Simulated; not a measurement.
# Na4Ag2SbS, r2SCAN: a self-consistent calculation at fixed positions

Program: an electronic-structure code (development build), plane waves with its own PAW datasets. The cell is a crystal's, with a point defect. It was generated, and needn't be a real material.

## Input

Lengths are in Å, energies in eV and positions fractional. Keys for the starting density, mixing and convergence are left out.

```yaml
crystal:
  lattice:
    - [4.663018, 3.568952, -0.034484]
    - [4.734318, -3.658744, 0.049688]
    - [-0.009146, 0.063763, -5.587859]
  atoms:
    - { symbol: Na, position: [0.672612, 0.964604, 0.731507] }
    - { symbol: Na, position: [0.291037, 0.044698, 0.286142] }
    - { symbol: Na, position: [0.956152, 0.664171, 0.252022] }
    - { symbol: Na, position: [0.01762, 0.298867, 0.735548] }
    - { symbol: Ag, position: [0.508404, 0.524673, 0.995504] }
    - { symbol: Ag, position: [0.471773, 0.513014, 0.491761] }
    - { symbol: Sb, position: [0.231411, 0.782374, 0.774338] }
    - { symbol: S, position: [0.752551, 0.240141, 0.267366] }
kpoints:
  mp_grid: { grid: [3, 3, 3], shift: [0.5, 0.5, 0.0] }
magnetization:
  spin_polarized: false
scf:
  occupations: { method: gaussian, width: 0.209 }
  lower_state_search: "off"
hamiltonian:
  pseudopotentials: { kind: paw }
  xc: r2scan
basis:
  ecutwfc: 500
```

## Result

- Free energy: -28569.8550 eV per cell, -3571.2319 eV per atom (its zero depends on the PAW datasets)
- Energy extrapolated to zero smearing: -28569.8279 eV per cell
- Valence electrons: 95
- k-points at the start of the run: 14
- Spin: not polarised

Electrons near each atom are the smooth valence density's integral over a sphere (radii in Å: Na 1.40, Ag 1.40, Sb 1.40, S 1.32). The spheres may overlap, only waves up to 11 Å⁻¹ are summed, and the values aren't ionic charges.

| Atom | Electrons |
|---|---|
| Na 1 | 8.24 |
| Na 2 | 8.23 |
| Na 3 | 8.22 |
| Na 4 | 8.24 |
| Ag 5 | 18.33 |
| Ag 6 | 18.35 |
| Sb 7 | 13.50 |
| S 8 | 5.36 |

Long-wave Fourier components of the smooth valence density, as its integral over the cell times exp(-iG·r), in electrons:

| h k l | d, Å | Re | Im |
|---|---|---|---|
| 0 1 0 | 5.782 | -21.6 | 10.5 |
| 1 0 0 | 5.675 | -21.8 | -9.29 |
| 0 0 1 | 5.587 | -2.12 | 7.48 |
| 1 1 0 | 4.698 | 30.2 | -5.11 |
| 0 1 -1 | 4.059 | 3.06 | -0.09 |
| 1 0 1 | 4.014 | 3.87 | 2.40 |
| 0 1 1 | 3.978 | -6.36 | 8.04 |
| 1 0 -1 | 3.949 | -3.68 | 2.12 |
| 1 -1 0 | 3.613 | 9.52 | 2.04 |
| 1 1 -1 | 3.601 | 1.38 | -10.7 |
| 1 1 1 | 3.591 | 3.84 | 4.41 |
| 1 -1 1 | 3.066 | -22.9 | -9.52 |
| 1 -1 -1 | 3.002 | 22.1 | 5.12 |
| 1 2 0 | 2.894 | -37.3 | 7.33 |

This state isn't known to be the ground state.
